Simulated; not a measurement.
# HSiGaCa, a composed functional: a self-consistent calculation at fixed positions

Program: an electronic-structure code (development build), plane waves with its own PAW datasets. The cell is strained, with displaced atoms. It was generated, and needn't be a real material.

## Input

Lengths are in Å, energies in eV and positions fractional. Keys for the starting density, mixing and convergence are left out.

```yaml
crystal:
  lattice:
    - [4.034006, -0.022312, -0.016818]
    - [-2.036326, 3.592496, -0.02089]
    - [-0.019579, -0.039386, 4.763181]
  atoms:
    - { symbol: H, position: [0.673105, 0.339489, 0.928385] }
    - { symbol: Si, position: [0.338305, 0.667168, 0.419612] }
    - { symbol: Ga, position: [0.676661, 0.326102, 0.560014] }
    - { symbol: Ca, position: [0.994889, 0.001363, 0.013288] }
kpoints:
  mp_grid: { grid: [5, 5, 4], shift: [0.5, 0.0, 0.0] }
magnetization:
  spin_polarized: false
scf:
  occupations: { method: fermi_dirac, width: 0.0421 }
  lower_state_search: "off"
hamiltonian:
  pseudopotentials: { kind: paw }
  xc: { exchange: rpw86, correlation: pbe }
basis:
  ecutwfc: 420
```

## Result

- Free energy: -6314.4014 eV per cell, -1578.6004 eV per atom (its zero depends on the PAW datasets)
- Energy extrapolated to zero smearing: -6314.4014 eV per cell
- Valence electrons: 28
- k-points at the start of the run: 51
- Spin: not polarised

Electrons near each atom are the smooth valence density's integral over a sphere (radii in Å: H 0.66, Si 1.40, Ga 1.40, Ca 1.40). The spheres may overlap, only waves up to 11 Å⁻¹ are summed, and the values aren't ionic charges.

| Atom | Electrons |
|---|---|
| H 1 | 0.69 |
| Si 2 | 3.41 |
| Ga 3 | 12.28 |
| Ca 4 | 8.46 |

Long-wave Fourier components of the smooth valence density, as its integral over the cell times exp(-iG·r), in electrons:

| h k l | d, Å | Re | Im |
|---|---|---|---|
| 0 0 1 | 4.763 | -4.11 | 2.56 |
| 0 1 0 | 3.581 | 0.48 | -8.03 |
| 1 -1 0 | 3.531 | -0.75 | -6.90 |
| 1 0 0 | 3.498 | 0.63 | 8.29 |
| 0 1 -1 | 2.885 | 5.69 | 7.89 |
| 1 0 -1 | 2.840 | 12.7 | -4.16 |
| 0 1 1 | 2.840 | 12.7 | 4.15 |
| 1 -1 1 | 2.838 | 13.5 | 3.29 |
| 1 -1 -1 | 2.836 | 6.90 | 7.86 |
| 1 0 1 | 2.799 | 5.45 | -7.68 |
| 0 0 2 | 2.381 | 10.8 | -5.39 |
| 1 -2 0 | 2.064 | 11.3 | -0.88 |
| 1 1 0 | 2.045 | 11.2 | -0.07 |
| 2 -1 0 | 2.017 | 11.0 | -0.94 |

This state isn't known to be the ground state.
